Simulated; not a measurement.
# Cl2Tb2O3H8, r2SCAN: a self-consistent calculation at fixed positions

Program: an electronic-structure code (development build), plane waves with its own PAW datasets. The cell is a crystal's, with a point defect. It was generated, and needn't be a real material.

## Input

Lengths are in Å, energies in eV and positions fractional. Keys for the starting density, mixing and convergence are left out.

```yaml
crystal:
  lattice:
    - [5.457421, -0.041626, -0.028925]
    - [2.678778, 6.078037, -0.006033]
    - [0.860371, 2.844714, 5.938402]
  atoms:
    - { symbol: Cl, position: [0.248881, 0.125542, 0.235036] }
    - { symbol: Cl, position: [0.740737, 0.873769, 0.779181] }
    - { symbol: Tb, position: [0.324334, 0.360988, 0.493029] }
    - { symbol: Tb, position: [0.702553, 0.617686, 0.501056] }
    - { symbol: O, position: [0.995633, 0.299791, 0.698739] }
    - { symbol: O, position: [0.599861, 0.497484, 0.279942] }
    - { symbol: O, position: [0.396161, 0.511933, 0.724322] }
    - { symbol: H, position: [0.970552, 0.870606, 0.308144] }
    - { symbol: H, position: [0.027352, 0.119043, 0.684319] }
    - { symbol: H, position: [0.79115, 0.398776, 0.305845] }
    - { symbol: H, position: [0.18699, 0.620069, 0.692392] }
    - { symbol: H, position: [0.582379, 0.619583, 0.125789] }
    - { symbol: H, position: [0.40221, 0.39087, 0.862625] }
    - { symbol: H, position: [0.944989, 0.789326, 0.132226] }
    - { symbol: H, position: [0.038472, 0.209546, 0.877766] }
kpoints:
  mp_grid: { grid: [4, 4, 3], shift: [0.0, 0.5, 0.0] }
magnetization:
  spin_polarized: false
scf:
  occupations: { method: fermi_dirac }
  lower_state_search: standard
hamiltonian:
  pseudopotentials: { kind: paw }
  xc: r2scan
basis:
  ecutwfc: 500
```

## Result

- Free energy: -23904.8125 eV per cell, -1593.6542 eV per atom (its zero depends on the PAW datasets)
- Energy extrapolated to zero smearing: -23904.6379 eV per cell
- Valence electrons: 78
- k-points at the start of the run: 24
- Spin: not polarised

Electrons near each atom are the smooth valence density's integral over a sphere (radii in Å: Cl 1.28, Tb 1.40, O 0.95, H 0.66). The spheres may overlap, only waves up to 11 Å⁻¹ are summed, and the values aren't ionic charges.

| Atom | Electrons |
|---|---|
| Cl 1 | 6.20 |
| Cl 2 | 6.19 |
| Tb 3 | 17.13 |
| Tb 4 | 17.25 |
| O 5 | 5.95 |
| O 6 | 6.15 |
| O 7 | 6.09 |
| H 8 | 0.55 |
| H 9 | 0.65 |
| H 10 | 1.03 |
| H 11 | 0.82 |
| H 12 | 1.02 |
| H 13 | 1.21 |
| H 14 | 0.54 |
| H 15 | 0.79 |

Long-wave Fourier components of the smooth valence density, as its integral over the cell times exp(-iG·r), in electrons:

| h k l | d, Å | Re | Im |
|---|---|---|---|
| 0 0 1 | 5.939 | -33.6 | 4.27 |
| 0 1 0 | 5.495 | -27.2 | -5.76 |
| 0 1 1 | 5.354 | 22.7 | 2.05 |
| 1 0 0 | 5.000 | -12.3 | 1.13 |
| 1 1 0 | 4.709 | -11.2 | -4.74 |
| 1 1 1 | 4.415 | 2.48 | 0.62 |
| 1 0 -1 | 3.955 | 11.6 | -4.91 |
| 1 0 1 | 3.707 | 7.49 | 3.74 |
| 0 1 -1 | 3.370 | 20.9 | 4.12 |
| 0 1 2 | 3.273 | -14.0 | 2.65 |
| 1 1 -1 | 3.234 | 13.5 | 2.56 |
| 1 2 1 | 3.226 | -16.8 | -6.27 |
| 1 -1 -1 | 3.187 | -4.29 | 5.07 |
| 1 -1 0 | 3.144 | 34.8 | 0.93 |

This state isn't known to be the ground state.
